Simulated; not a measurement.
# Br8SrGa2, a composed functional: a self-consistent calculation at fixed positions

Program: an electronic-structure code (development build), plane waves with its own PAW datasets. The cell is a known structure type with other elements put in, at an estimated volume. It was generated, and needn't be a real material.

## Input

Lengths are in Å, energies in eV and positions fractional. Keys for the starting density, mixing and convergence are left out.

```yaml
crystal:
  lattice:
    - [6.532919, 4.164156, 0.0]
    - [6.532919, -4.164156, 0.0]
    - [0.579888, 0.0, -7.417776]
  atoms:
    - { symbol: Br, position: [0.32913, 0.90189, 0.84934] }
    - { symbol: Br, position: [0.09811, 0.67087, 0.15066] }
    - { symbol: Br, position: [0.67087, 0.09811, 0.15066] }
    - { symbol: Br, position: [0.90189, 0.32913, 0.84934] }
    - { symbol: Br, position: [0.38762, 0.38762, 0.7043] }
    - { symbol: Br, position: [0.61238, 0.61238, 0.2957] }
    - { symbol: Sr, position: [0.0, 0.0, 0.0] }
    - { symbol: Br, position: [0.166, 0.166, 0.3671] }
    - { symbol: Br, position: [0.834, 0.834, 0.6329] }
    - { symbol: Ga, position: [0.21083, 0.21083, 0.6681] }
    - { symbol: Ga, position: [0.78917, 0.78917, 0.3319] }
kpoints:
  mp_grid: { grid: [3, 3, 3], shift: [0.5, 0.5, 0.0] }
magnetization:
  spin_polarized: false
scf:
  occupations: { method: fermi_dirac, width: 0.012 }
  lower_state_search: "off"
hamiltonian:
  pseudopotentials: { kind: paw }
  xc: { exchange: r2scan, correlation: pbe }
basis:
  ecutwfc: 500
```

## Result

- Free energy: -33485.2349 eV per cell, -3044.1123 eV per atom (its zero depends on the PAW datasets)
- Energy extrapolated to zero smearing: -33485.2349 eV per cell
- Valence electrons: 92
- k-points at the start of the run: 10
- Spin: not polarised

Electrons near each atom are the smooth valence density's integral over a sphere (radii in Å: Br 1.40, Sr 1.40, Ga 1.40). The spheres may overlap, only waves up to 11 Å⁻¹ are summed, and the values aren't ionic charges.

| Atom | Electrons |
|---|---|
| Br 1 | 6.23 |
| Br 2 | 6.23 |
| Br 3 | 6.23 |
| Br 4 | 6.23 |
| Br 5 | 6.08 |
| Br 6 | 6.08 |
| Sr 7 | 8.43 |
| Br 8 | 6.10 |
| Br 9 | 6.10 |
| Ga 10 | 11.94 |
| Ga 11 | 11.94 |

Long-wave Fourier components of the smooth valence density, as its integral over the cell times exp(-iG·r), in electrons:

| h k l | d, Å | Re | Im |
|---|---|---|---|
| 0 0 1 | 7.418 | -0.78 | 0.00 |
| 0 1 0 | 7.017 | 14.9 | 0.00 |
| 1 0 0 | 7.017 | 14.9 | 0.00 |
| 1 1 0 | 6.513 | -13.6 | 0.00 |
| 0 1 1 | 5.208 | 26.5 | 0.00 |
| 1 0 1 | 5.208 | 26.5 | 0.00 |
| 1 1 1 | 5.095 | 30.2 | 0.00 |
| 0 1 -1 | 4.994 | -15.5 | 0.00 |
| 1 0 -1 | 4.994 | -15.5 | 0.00 |
| 1 1 -1 | 4.715 | 11.1 | 0.00 |
| 1 -1 0 | 4.164 | 28.6 | 0.00 |
| 1 2 0 | 3.850 | -13.3 | 0.00 |
| 2 1 0 | 3.850 | -13.3 | 0.00 |
| 0 0 2 | 3.709 | -16.6 | 0.00 |

This state isn't known to be the ground state.
